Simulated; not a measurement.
# Au2I6Cs2, PBE: a self-consistent calculation at fixed positions

Program: an electronic-structure code (development build), plane waves with its own PAW datasets. The cell is strained, with displaced atoms. It was generated, and needn't be a real material.

## Input

Lengths are in Å, energies in eV and positions fractional. Keys for the starting density, mixing and convergence are left out.

```yaml
crystal:
  lattice:
    - [0.044322, 8.065899, 0.085418]
    - [8.338624, 0.044322, -0.049573]
    - [4.227653, 3.992769, -5.924177]
  atoms:
    - { symbol: Au, position: [0.981378, 0.988692, 0.008745] }
    - { symbol: Au, position: [0.504618, 0.503286, 0.989887] }
    - { symbol: I, position: [0.235921, 0.238204, 0.995875] }
    - { symbol: I, position: [0.22361, 0.772643, 0.996556] }
    - { symbol: I, position: [0.786672, 0.776866, 0.998361] }
    - { symbol: I, position: [0.781372, 0.227357, 0.991303] }
    - { symbol: I, position: [0.696947, 0.69931, 0.597844] }
    - { symbol: I, position: [0.277313, 0.291818, 0.427778] }
    - { symbol: Cs, position: [0.754913, 0.248719, 0.509054] }
    - { symbol: Cs, position: [0.259154, 0.747802, 0.494309] }
kpoints:
  mp_grid: { grid: [3, 3, 3], shift: [0.5, 0.5, 0.5] }
magnetization:
  spin_polarized: false
scf:
  occupations: { method: fermi_dirac }
  lower_state_search: "off"
hamiltonian:
  pseudopotentials: { kind: paw }
  xc: pbe
basis:
  ecutwfc: 420
```

## Result

- Free energy: -82723.6672 eV per cell, -8272.3667 eV per atom (its zero depends on the PAW datasets)
- Energy extrapolated to zero smearing: -82723.6657 eV per cell
- Valence electrons: 158
- k-points at the start of the run: 14
- Spin: not polarised

Electrons near each atom are the smooth valence density's integral over a sphere (radii in Å: Au 1.40, I 1.40, Cs 1.40). The spheres may overlap, only waves up to 11 Å⁻¹ are summed, and the values aren't ionic charges.

| Atom | Electrons |
|---|---|
| Au 1 | 18.02 |
| Au 2 | 18.03 |
| I 3 | 15.06 |
| I 4 | 15.11 |
| I 5 | 15.19 |
| I 6 | 15.15 |
| I 7 | 15.30 |
| I 8 | 15.14 |
| Cs 9 | 6.67 |
| Cs 10 | 6.68 |

Long-wave Fourier components of the smooth valence density, as the integral over the cell of the density times exp(-iG·r), in electrons:

| h k l | d, Å | Re | Im |
|---|---|---|---|
| 0 1 1 | 6.864 | 2.06 | 0.00 |
| 0 1 0 | 6.786 | -0.84 | 1.09 |
| 1 0 0 | 6.739 | 2.37 | 1.39 |
| 1 0 1 | 6.608 | 1.04 | 0.33 |
| 0 0 1 | 5.941 | 53.4 | 3.95 |
| 1 1 1 | 5.829 | 50.4 | 7.24 |
| 1 -1 0 | 5.765 | 50.5 | 2.61 |
| 1 -1 -1 | 4.187 | 17.9 | -2.76 |
| 1 1 0 | 4.175 | 17.9 | 1.80 |
| 0 2 1 | 4.169 | 15.2 | 2.02 |
| 1 1 2 | 4.147 | 17.6 | 6.39 |
| 1 -1 1 | 4.089 | 18.1 | -0.05 |
| 2 0 1 | 4.032 | 15.5 | 6.45 |
| 0 1 2 | 3.595 | 22.7 | -3.86 |

This state isn't known to be the ground state.
